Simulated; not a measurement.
# Ni3B6Yb2, r2SCAN: a self-consistent calculation at fixed positions

Program: an electronic-structure code (development build), plane waves with its own PAW datasets. The cell matches entry 1511634 of the Crystallography Open Database, at 1.041 times its volume per atom.

## Input

Lengths are in Å, energies in eV and positions fractional. Keys for the starting density, mixing and convergence are left out.

```yaml
crystal:
  lattice:
    - [3.864581, 4.359624, 0.0]
    - [3.864581, -4.359624, 0.0]
    - [0.0, 0.0, -3.489118]
  atoms:
    - { symbol: Ni, position: [0.236, 0.236, 0.0] }
    - { symbol: Ni, position: [0.764, 0.764, 0.0] }
    - { symbol: B, position: [0.391, 0.077, 0.5] }
    - { symbol: B, position: [0.609, 0.923, 0.5] }
    - { symbol: B, position: [0.077, 0.391, 0.5] }
    - { symbol: B, position: [0.923, 0.609, 0.5] }
    - { symbol: B, position: [0.376, 0.376, 0.5] }
    - { symbol: B, position: [0.624, 0.624, 0.5] }
    - { symbol: Yb, position: [0.274, 0.726, 0.0] }
    - { symbol: Yb, position: [0.726, 0.274, 0.0] }
    - { symbol: Ni, position: [0.0, 0.0, 0.5] }
kpoints:
  mp_grid: { grid: [3, 3, 5], shift: [0.0, 0.0, 0.5] }
magnetization:
  spin_polarized: false
scf:
  occupations: { method: fermi_dirac }
  lower_state_search: standard
hamiltonian:
  pseudopotentials: { kind: paw }
  xc: r2scan
basis:
  ecutwfc: 500
```

## Result

- Free energy: -46092.2493 eV per cell, -4190.2045 eV per atom (its zero depends on the PAW datasets)
- Energy extrapolated to zero smearing: -46092.0721 eV per cell
- Valence electrons: 120
- k-points at the start of the run: 12
- Spin: not polarised

Electrons near each atom are the smooth valence density's integral over a sphere (radii in Å: Ni 1.38, B 1.15, Yb 1.40). The spheres may overlap, only waves up to 11 Å⁻¹ are summed, and the values aren't ionic charges.

| Atom | Electrons |
|---|---|
| Ni 1 | 18.26 |
| Ni 2 | 18.26 |
| B 3 | 3.19 |
| B 4 | 3.19 |
| B 5 | 3.19 |
| B 6 | 3.19 |
| B 7 | 3.26 |
| B 8 | 3.26 |
| Yb 9 | 22.11 |
| Yb 10 | 22.11 |
| Ni 11 | 17.88 |

Long-wave Fourier components of the smooth valence density, as its integral over the cell times exp(-iG·r), in electrons:

| h k l | d, Å | Re | Im |
|---|---|---|---|
| 0 1 0 | 5.784 | 10.2 | 0.00 |
| 1 0 0 | 5.784 | 10.2 | 0.00 |
| 1 -1 0 | 4.360 | 10.4 | 0.00 |
| 1 1 0 | 3.865 | 15.3 | 0.00 |
| 0 0 1 | 3.489 | 39.9 | 0.00 |
| 0 1 1 | 2.988 | -14.4 | 0.00 |
| 0 1 -1 | 2.988 | -14.4 | 0.00 |
| 1 0 1 | 2.988 | -14.4 | 0.00 |
| 1 0 -1 | 2.988 | -14.4 | 0.00 |
| 0 2 0 | 2.892 | -41.4 | 0.00 |
| 2 0 0 | 2.892 | -41.4 | 0.00 |
| 1 -1 1 | 2.724 | -16.9 | 0.00 |
| 1 -1 -1 | 2.724 | -16.9 | 0.00 |
| 2 -1 0 | 2.720 | 26.5 | 0.00 |

This state isn't known to be the ground state.
